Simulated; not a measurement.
# SmO6C3H3, a composed functional: a self-consistent calculation at fixed positions

Program: an electronic-structure code (development build), plane waves with its own PAW datasets. The cell is strained, with displaced atoms. It was generated, and needn't be a real material.

## Input

Lengths are in Å, energies in eV and positions fractional. Keys for the starting density, mixing and convergence are left out.

```yaml
crystal:
  lattice:
    - [5.111469, 2.992293, 1.313197]
    - [-5.135841, 3.018222, 1.350171]
    - [0.01027, -6.010085, 1.330685]
  atoms:
    - { symbol: Sm, position: [0.832854, 0.839422, 0.829674] }
    - { symbol: O, position: [0.945703, 0.551608, 0.962019] }
    - { symbol: O, position: [0.962764, 0.966391, 0.569134] }
    - { symbol: O, position: [0.574274, 0.979608, 0.965083] }
    - { symbol: O, position: [0.255832, 0.517626, 0.250156] }
    - { symbol: O, position: [0.253861, 0.261864, 0.519353] }
    - { symbol: O, position: [0.514625, 0.258753, 0.258051] }
    - { symbol: C, position: [0.246576, 0.699367, 0.226469] }
    - { symbol: C, position: [0.248761, 0.243044, 0.700303] }
    - { symbol: C, position: [0.693936, 0.235959, 0.224193] }
    - { symbol: H, position: [0.464917, 0.988706, 0.47603] }
    - { symbol: H, position: [0.449637, 0.436992, 0.956904] }
    - { symbol: H, position: [0.982343, 0.475096, 0.462254] }
kpoints:
  mp_grid: { grid: [5, 5, 5], shift: [0.0, 0.0, 0.0] }
magnetization:
  spin_polarized: false
scf:
  occupations: { method: tetrahedron }
  lower_state_search: "off"
hamiltonian:
  pseudopotentials: { kind: paw }
  xc: { exchange: slater, correlation: pbe }
basis:
  ecutwfc: 420
```

## Result

- Free energy: -12016.9648 eV per cell, -924.3819 eV per atom (its zero depends on the PAW datasets)
- Valence electrons: 67
- k-points at the start of the run: 63
- Spin: not polarised

Electrons near each atom are the smooth valence density's integral over a sphere (radii in Å: Sm 1.40, O 0.95, C 1.06, H 0.66). The spheres may overlap, only waves up to 11 Å⁻¹ are summed, and the values aren't ionic charges.

| Atom | Electrons |
|---|---|
| Sm 1 | 13.61 |
| O 2 | 5.92 |
| O 3 | 5.87 |
| O 4 | 6.05 |
| O 5 | 6.03 |
| O 6 | 6.05 |
| O 7 | 5.96 |
| C 8 | 5.90 |
| C 9 | 5.97 |
| C 10 | 6.05 |
| H 11 | 0.87 |
| H 12 | 1.08 |
| H 13 | 0.90 |

Long-wave Fourier components of the smooth valence density, as its integral over the cell times exp(-iG·r), in electrons:

| h k l | d, Å | Re | Im |
|---|---|---|---|
| 0 1 -1 | 5.196 | 9.65 | -1.69 |
| 1 0 -1 | 5.173 | 10.3 | 0.21 |
| 1 -1 0 | 5.123 | 10.2 | 0.39 |
| 0 1 0 | 3.654 | 3.76 | -0.39 |
| 0 0 1 | 3.651 | 4.11 | 1.32 |
| 1 0 0 | 3.635 | 3.42 | 1.52 |
| 1 1 -2 | 3.005 | -5.75 | -1.89 |
| 1 1 -1 | 2.990 | -8.93 | 14.7 |
| 1 -1 -1 | 2.980 | -10.2 | -15.3 |
| 1 -2 1 | 2.976 | -4.83 | -1.64 |
| 1 -1 1 | 2.967 | -10.5 | 15.0 |
| 2 -1 -1 | 2.963 | -4.71 | 1.32 |
| 0 2 -2 | 2.598 | 16.9 | -1.57 |
| 0 2 -1 | 2.592 | 13.3 | -1.55 |

This state isn't known to be the ground state.
